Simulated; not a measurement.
# CAg, a composed functional: a self-consistent calculation at fixed positions

Program: an electronic-structure code (development build), plane waves with its own PAW datasets. The cell is a crystal's, with a point defect. It was generated, and needn't be a real material.

## Input

Lengths are in Å, energies in eV and positions fractional. Keys for the starting density, mixing and convergence are left out.

```yaml
crystal:
  lattice:
    - [1.651842, 2.777532, 0.009984]
    - [-1.594579, 2.744471, 0.035632]
    - [-0.042168, 0.043299, 4.995128]
  atoms:
    - { symbol: C, position: [0.020142, 0.013516, 0.008213] }
    - { symbol: Ag, position: [0.664684, 0.658296, 0.758078] }
kpoints:
  mp_grid: { grid: [6, 6, 4], shift: [0.0, 0.0, 0.0] }
magnetization:
  spin_polarized: false
scf:
  occupations: { method: fermi_dirac }
  lower_state_search: "off"
hamiltonian:
  pseudopotentials: { kind: paw }
  xc: { exchange: r2scan, correlation: pbe }
basis:
  ecutwfc: 500
```

## Result

- Free energy: -7849.2122 eV per cell, -3924.6061 eV per atom (its zero depends on the PAW datasets)
- Energy extrapolated to zero smearing: -7849.1844 eV per cell
- Valence electrons: 23
- k-points at the start of the run: 76
- Spin: not polarised

Electrons near each atom are the smooth valence density's integral over a sphere (radii in Å: C 1.06, Ag 1.40). The spheres may overlap, only waves up to 11 Å⁻¹ are summed, and the values aren't ionic charges.

| Atom | Electrons |
|---|---|
| C 1 | 3.21 |
| Ag 2 | 18.06 |

Long-wave Fourier components of the smooth valence density, as its integral over the cell times exp(-iG·r), in electrons:

| h k l | d, Å | Re | Im |
|---|---|---|---|
| 0 0 1 | 4.994 | 4.10 | 15.8 |
| 1 0 0 | 2.824 | -4.08 | 10.1 |
| 0 1 0 | 2.773 | -4.45 | 9.75 |
| 1 1 0 | 2.760 | -3.24 | -11.0 |
| 0 0 2 | 2.497 | -9.24 | 0.97 |
| 1 0 -1 | 2.464 | 10.5 | 5.82 |
| 1 0 1 | 2.452 | -7.81 | -5.22 |
| 0 1 1 | 2.448 | -7.57 | -5.53 |
| 1 1 1 | 2.434 | 10.7 | -5.59 |
| 0 1 -1 | 2.401 | 9.95 | 6.08 |
| 1 1 -1 | 2.398 | -8.01 | 3.85 |
| 0 1 2 | 1.877 | 4.33 | -7.00 |
| 1 0 -2 | 1.876 | 5.37 | -6.13 |
| 1 1 2 | 1.868 | 4.83 | 6.12 |

This state isn't known to be the ground state.
